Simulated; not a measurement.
# F6Si2La2, Hartree-Fock: a self-consistent calculation at fixed positions

Program: an electronic-structure code (development build), plane waves with its own PAW datasets. The cell is a known structure type with other elements put in, then strained and with its atoms displaced. It was generated, and needn't be a real material.

## Input

Lengths are in Å, energies in eV and positions fractional. Keys for the starting density, mixing and convergence are left out.

```yaml
crystal:
  lattice:
    - [6.989888, -0.026142, -0.05213]
    - [-0.020936, 5.662416, 0.026678]
    - [-1.44864, 0.026199, 4.362934]
  atoms:
    - { symbol: F, position: [0.377603, 0.243883, 0.277719] }
    - { symbol: F, position: [0.629736, 0.772978, 0.660091] }
    - { symbol: Si, position: [0.256971, 0.24062, 0.001475] }
    - { symbol: Si, position: [0.740411, 0.745277, 0.002682] }
    - { symbol: La, position: [0.78312, 0.259529, 0.645366] }
    - { symbol: La, position: [0.234044, 0.758819, 0.365997] }
    - { symbol: F, position: [0.176908, 0.043869, 0.849942] }
    - { symbol: F, position: [0.805028, 0.541498, 0.159904] }
    - { symbol: F, position: [0.831655, 0.990798, 0.128758] }
    - { symbol: F, position: [0.166435, 0.481276, 0.809755] }
kpoints:
  mp_grid: { grid: [2, 2, 3], shift: [0, 0, 0] }
magnetization:
  spin_polarized: false
scf:
  occupations: { method: fermi_dirac }
hamiltonian:
  pseudopotentials: { kind: paw }
  xc: hf
total_charge: -1
basis:
  ecutwfc: 420
```

## Result

The hybrid ran on the mesh above. Its free energy and density were then corrected to a 3×3×4 mesh, by adding the change that a PBE run showed between the two meshes.

- Free energy: -18381.7778 eV per cell, -1838.1778 eV per atom (its zero depends on the PAW datasets)
- Valence electrons: 73
- k-points at the start of the run: 8
- Spin: not polarised

Electrons near each atom are the smooth valence density's integral over a sphere (radii in Å: F 0.96, Si 1.40, La 1.40). The spheres may overlap, only waves up to 11 Å⁻¹ are summed, and the values aren't ionic charges.

| Atom | Electrons |
|---|---|
| F 1 | 7.16 |
| F 2 | 7.01 |
| Si 3 | 11.09 |
| Si 4 | 9.41 |
| La 5 | 8.09 |
| La 6 | 8.05 |
| F 7 | 7.12 |
| F 8 | 7.11 |
| F 9 | 6.99 |
| F 10 | 6.96 |

Long-wave Fourier components of the smooth valence density, as its integral over the cell times exp(-iG·r), in electrons:

| h k l | d, Å | Re | Im |
|---|---|---|---|
| 1 0 0 | 6.617 | 4.74 | 0.44 |
| 0 1 0 | 5.662 | 1.17 | -0.54 |
| 0 0 1 | 4.352 | 5.91 | 0.55 |
| 1 0 -1 | 4.333 | 6.82 | -1.97 |
| 1 -1 0 | 4.311 | 4.44 | 0.29 |
| 1 1 0 | 4.294 | -5.00 | -1.45 |
| 0 1 1 | 3.466 | 1.92 | -2.77 |
| 1 -1 -1 | 3.461 | 20.8 | -0.13 |
| 0 1 -1 | 3.435 | 1.34 | -2.01 |
| 1 1 -1 | 3.421 | -13.6 | 2.08 |
| 2 0 0 | 3.309 | -23.7 | -0.15 |
| 1 0 1 | 3.194 | 9.98 | 2.24 |
| 2 0 -1 | 3.172 | -25.7 | 2.18 |
| 2 -1 0 | 2.862 | -9.25 | 1.74 |

This state isn't known to be the ground state.
